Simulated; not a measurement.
# C4Ag4S4N4, LDA: a self-consistent calculation at fixed positions

Program: an electronic-structure code (development build), plane waves with its own PAW datasets. The cell is strained, with displaced atoms. It was generated, and needn't be a real material.

## Input

Lengths are in Å, energies in eV and positions fractional. Keys for the starting density, mixing and convergence are left out.

```yaml
crystal:
  lattice:
    - [4.478054, 4.100912, 0.015003]
    - [4.405954, -4.021747, -0.048015]
    - [0.540404, -0.05996, -8.164508]
  atoms:
    - { symbol: C, position: [0.564358, 0.184049, 0.912183] }
    - { symbol: C, position: [0.304719, 0.940624, 0.585842] }
    - { symbol: C, position: [0.446866, 0.809822, 0.080788] }
    - { symbol: C, position: [0.693371, 0.067528, 0.412197] }
    - { symbol: Ag, position: [0.755733, 0.538363, 0.592155] }
    - { symbol: Ag, position: [0.961165, 0.753164, 0.899334] }
    - { symbol: Ag, position: [0.249749, 0.462647, 0.402242] }
    - { symbol: Ag, position: [0.031365, 0.246839, 0.101401] }
    - { symbol: S, position: [0.725412, 0.298197, 0.302252] }
    - { symbol: S, position: [0.200574, 0.77172, 0.205923] }
    - { symbol: S, position: [0.280298, 0.703401, 0.704898] }
    - { symbol: S, position: [0.795073, 0.230048, 0.793976] }
    - { symbol: "N", position: [0.377607, 0.240661, 0.948954] }
    - { symbol: "N", position: [0.266497, 0.13469, 0.552171] }
    - { symbol: "N", position: [0.635464, 0.768274, 0.047548] }
    - { symbol: "N", position: [0.732806, 0.864026, 0.455888] }
kpoints:
  mp_grid: { grid: [3, 3, 3], shift: [0.5, 0.5, 0.5] }
magnetization:
  spin_polarized: false
scf:
  occupations: { method: gaussian, width: 0.1068 }
  lower_state_search: "off"
hamiltonian:
  pseudopotentials: { kind: paw }
  xc: lda
basis:
  ecutwfc: 420
```

## Result

- Free energy: -35769.3550 eV per cell, -2235.5847 eV per atom (its zero depends on the PAW datasets)
- Energy extrapolated to zero smearing: -35769.3550 eV per cell
- Valence electrons: 136
- k-points at the start of the run: 14
- Spin: not polarised

Electrons near each atom are the smooth valence density's integral over a sphere (radii in Å: C 1.06, Ag 1.40, S 1.32, N 1.02). The spheres may overlap, only waves up to 11 Å⁻¹ are summed, and the values aren't ionic charges.

| Atom | Electrons |
|---|---|
| C 1 | 4.69 |
| C 2 | 4.74 |
| C 3 | 4.61 |
| C 4 | 4.58 |
| Ag 5 | 18.00 |
| Ag 6 | 17.92 |
| Ag 7 | 17.97 |
| Ag 8 | 17.89 |
| S 9 | 5.69 |
| S 10 | 5.40 |
| S 11 | 5.56 |
| S 12 | 5.55 |
| N 13 | 5.20 |
| N 14 | 5.25 |
| N 15 | 5.24 |
| N 16 | 5.09 |

Long-wave Fourier components of the smooth valence density, as its integral over the cell times exp(-iG·r), in electrons:

| h k l | d, Å | Re | Im |
|---|---|---|---|
| 0 0 1 | 8.162 | -1.05 | -0.05 |
| 1 0 0 | 6.044 | 19.0 | 1.28 |
| 0 1 0 | 5.932 | -18.1 | 0.00 |
| 1 0 1 | 4.943 | 2.17 | 0.17 |
| 0 1 1 | 4.937 | 3.03 | 0.83 |
| 1 0 -1 | 4.776 | 33.2 | 0.79 |
| 0 1 -1 | 4.670 | 35.9 | -0.42 |
| 1 1 0 | 4.431 | -11.1 | 0.32 |
| 0 0 2 | 4.081 | 25.8 | 0.59 |
| 1 -1 0 | 4.061 | 3.28 | 0.04 |
| 1 1 1 | 4.013 | 0.30 | -0.10 |
| 1 1 -1 | 3.784 | 2.04 | 1.17 |
| 1 -1 -1 | 3.659 | -33.5 | 0.59 |
| 1 -1 1 | 3.613 | 33.9 | 0.73 |

This state isn't known to be the ground state.
